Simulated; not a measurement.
# SbCl6Rb2, HSE06: a self-consistent calculation at fixed positions

Program: an electronic-structure code (development build), plane waves with its own PAW datasets. The cell is strained, with displaced atoms. It was generated, and needn't be a real material.

## Input

Lengths are in Å, energies in eV and positions fractional. Keys for the starting density, mixing and convergence are left out.

```yaml
crystal:
  lattice:
    - [-0.207007, 5.044281, 5.177046]
    - [4.748141, -0.091041, 5.06108]
    - [4.774836, 4.955011, -0.117736]
  atoms:
    - { symbol: Sb, position: [0.982801, 0.996604, 0.004148] }
    - { symbol: Cl, position: [0.76094, 0.261473, 0.235779] }
    - { symbol: Cl, position: [0.230793, 0.776158, 0.227043] }
    - { symbol: Cl, position: [0.237654, 0.786418, 0.764661] }
    - { symbol: Cl, position: [0.750062, 0.237351, 0.754334] }
    - { symbol: Cl, position: [0.229684, 0.221485, 0.76807] }
    - { symbol: Cl, position: [0.730965, 0.759047, 0.253793] }
    - { symbol: Rb, position: [0.247194, 0.241328, 0.266275] }
    - { symbol: Rb, position: [0.758334, 0.759487, 0.719629] }
kpoints:
  mp_grid: { grid: [2, 2, 2], shift: [0, 0, 0] }
magnetization:
  spin_polarized: false
scf:
  occupations: { method: fermi_dirac }
hamiltonian:
  pseudopotentials: { kind: paw }
  xc: hse06
basis:
  ecutwfc: 420
```

## Result

The hybrid ran on the mesh above. Its free energy and density were then corrected to a 3×3×3 mesh, by adding the change that a PBE run showed between the two meshes.

- Free energy: -19520.3961 eV per cell, -2168.9329 eV per atom (its zero depends on the PAW datasets)
- Valence electrons: 75
- k-points at the start of the run: 8
- Spin: not polarised

Electrons near each atom are the smooth valence density's integral over a sphere (radii in Å: Sb 1.40, Cl 1.28, Rb 1.40). The spheres may overlap, only waves up to 11 Å⁻¹ are summed, and the values aren't ionic charges.

| Atom | Electrons |
|---|---|
| Sb 1 | 13.31 |
| Cl 2 | 6.26 |
| Cl 3 | 6.29 |
| Cl 4 | 6.38 |
| Cl 5 | 6.26 |
| Cl 6 | 6.28 |
| Cl 7 | 6.23 |
| Rb 8 | 7.45 |
| Rb 9 | 7.44 |

Long-wave Fourier components of the smooth valence density, as its integral over the cell times exp(-iG·r), in electrons:

| h k l | d, Å | Re | Im |
|---|---|---|---|
| 1 0 0 | 5.963 | 14.6 | 1.44 |
| 0 0 1 | 5.818 | 13.0 | -0.43 |
| 0 1 0 | 5.782 | 16.9 | 0.08 |
| 1 1 1 | 5.638 | 15.3 | 1.19 |
| 1 1 0 | 5.174 | 10.0 | -1.68 |
| 1 0 1 | 5.043 | 10.1 | -0.03 |
| 0 1 1 | 4.859 | 10.1 | 1.11 |
| 1 0 -1 | 3.627 | 11.3 | -1.00 |
| 0 1 -1 | 3.614 | 11.4 | -1.54 |
| 2 1 1 | 3.608 | 11.3 | -2.33 |
| 1 -1 0 | 3.564 | 11.5 | -0.94 |
| 1 2 1 | 3.462 | 11.7 | 2.69 |
| 1 1 2 | 3.437 | 11.1 | 1.88 |
| 2 1 0 | 3.146 | 7.30 | 1.78 |

This state isn't known to be the ground state.
